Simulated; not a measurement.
# La4As4Pd4, PBE: a self-consistent calculation at fixed positions

Program: an electronic-structure code (development build), plane waves with its own PAW datasets. The cell is a known structure type with other elements put in, then strained and with its atoms displaced. It was generated, and needn't be a real material.

## Input

Lengths are in Å, energies in eV and positions fractional. Keys for the starting density, mixing and convergence are left out.

```yaml
crystal:
  lattice:
    - [7.08496, -0.218378, 0.037258]
    - [-0.11628, 3.698704, 0.003159]
    - [0.048971, 0.007798, 9.230755]
  atoms:
    - { symbol: La, position: [0.227651, 0.248936, 0.35178] }
    - { symbol: La, position: [0.2621, 0.700091, 0.829917] }
    - { symbol: La, position: [0.727841, 0.294231, 0.154784] }
    - { symbol: La, position: [0.762538, 0.769301, 0.662421] }
    - { symbol: As, position: [0.089535, 0.261767, 0.02235] }
    - { symbol: As, position: [0.413742, 0.787354, 0.546924] }
    - { symbol: As, position: [0.571853, 0.274015, 0.460331] }
    - { symbol: As, position: [0.91191, 0.740626, 0.961809] }
    - { symbol: Pd, position: [0.1019, 0.263457, 0.639586] }
    - { symbol: Pd, position: [0.418743, 0.724205, 0.137352] }
    - { symbol: Pd, position: [0.59456, 0.226049, 0.858636] }
    - { symbol: Pd, position: [0.849374, 0.701203, 0.369635] }
kpoints:
  mp_grid: { grid: [3, 5, 2], shift: [0.0, 0.5, 0.0] }
magnetization:
  spin_polarized: false
scf:
  occupations: { method: fermi_dirac }
  lower_state_search: "off"
hamiltonian:
  pseudopotentials: { kind: paw }
  xc: pbe
basis:
  ecutwfc: 420
```

## Result

- Free energy: -72318.7278 eV per cell, -6026.5606 eV per atom (its zero depends on the PAW datasets)
- Energy extrapolated to zero smearing: -72318.6545 eV per cell
- Valence electrons: 176
- k-points at the start of the run: 16
- Spin: not polarised

Electrons near each atom are the smooth valence density's integral over a sphere (radii in Å: La 1.40, As 1.40, Pd 1.40). The spheres may overlap, only waves up to 11 Å⁻¹ are summed, and the values aren't ionic charges.

| Atom | Electrons |
|---|---|
| La 1 | 8.46 |
| La 2 | 8.60 |
| La 3 | 8.57 |
| La 4 | 8.53 |
| As 5 | 14.56 |
| As 6 | 14.66 |
| As 7 | 14.68 |
| As 8 | 14.60 |
| Pd 9 | 17.44 |
| Pd 10 | 17.32 |
| Pd 11 | 17.37 |
| Pd 12 | 17.43 |

Long-wave Fourier components of the smooth valence density, as the integral over the cell of the density times exp(-iG·r), in electrons:

| h k l | d, Å | Re | Im |
|---|---|---|---|
| 0 0 1 | 9.230 | -0.93 | 3.94 |
| 1 0 0 | 7.074 | -6.03 | 3.51 |
| 1 0 1 | 5.644 | 15.8 | 3.82 |
| 1 0 -1 | 5.586 | 5.64 | -4.36 |
| 0 0 2 | 4.615 | 23.7 | 1.25 |
| 1 0 2 | 3.884 | -20.2 | 0.17 |
| 1 0 -2 | 3.847 | 25.2 | -1.84 |
| 0 1 0 | 3.693 | -8.46 | -0.83 |
| 2 0 0 | 3.537 | 12.9 | -1.34 |
| 0 1 1 | 3.432 | 11.1 | 6.58 |
| 0 1 -1 | 3.426 | -13.0 | -6.32 |
| 1 -1 0 | 3.361 | 1.47 | 1.32 |
| 2 0 1 | 3.315 | 29.5 | 1.89 |
| 2 0 -1 | 3.291 | -17.5 | -5.91 |

This state isn't known to be the ground state.
